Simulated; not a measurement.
# O, r2SCAN: a self-consistent calculation at fixed positions

Program: an electronic-structure code (development build), plane waves with its own PAW datasets. The system is an isolated atom, molecule or cluster in a periodic box.

## Input

Lengths are in Å, energies in eV and positions fractional. Keys for the starting density, mixing and convergence are left out.

```yaml
crystal:
  lattice:
    - [11.091272, 0.0, 0.0]
    - [0.0, 11.841143, 0.0]
    - [0.0, 0.0, 11.654261]
  atoms:
    - { symbol: O, position: [0.592695, 0.209946, 0.201501] }
kpoints:
  mp_grid: { grid: [1, 1, 1], shift: [0.0, 0.0, 0.0] }
magnetization:
  spin_polarized: false
scf:
  occupations: { method: fermi_dirac }
  lower_state_search: "off"
hamiltonian:
  pseudopotentials: { kind: paw }
  xc: r2scan
basis:
  ecutwfc: 500
```

## Result

- Free energy: -560.6442 eV per cell, -560.6442 eV per atom (its zero depends on the PAW datasets)
- Energy extrapolated to zero smearing: -560.4533 eV per cell
- Valence electrons: 6
- k-points at the start of the run: 1
- Spin: not polarised

Electrons near each atom are the smooth valence density's integral over a sphere (radii in Å: O 0.95). The spheres may overlap, only waves up to 11 Å⁻¹ are summed, and the values aren't ionic charges.

| Atom | Electrons |
|---|---|
| O 1 | 5.02 |

Long-wave Fourier components of the smooth valence density, as its integral over the cell times exp(-iG·r), in electrons:

| h k l | d, Å | Re | Im |
|---|---|---|---|
| 0 1 0 | 11.841 | 1.46 | -5.66 |
| 0 0 1 | 11.654 | 1.75 | -5.58 |
| 1 0 0 | 11.091 | -4.87 | 3.21 |
| 0 1 1 | 8.306 | -4.84 | -3.01 |
| 0 1 -1 | 8.306 | 5.69 | -0.30 |
| 1 1 0 | 8.095 | 1.85 | 5.38 |
| 1 -1 0 | 8.095 | -4.21 | -3.82 |
| 1 0 1 | 8.034 | 1.56 | 5.47 |
| 1 0 -1 | 8.034 | -4.41 | -3.59 |
| 1 1 1 | 6.648 | 5.55 | -0.14 |
| 1 1 -1 | 6.648 | -4.46 | 3.29 |
| 1 -1 1 | 6.648 | -4.79 | 2.80 |
| 1 -1 -1 | 6.648 | 2.32 | -5.04 |
| 0 2 0 | 5.921 | -4.76 | -2.62 |

This state isn't known to be the ground state.
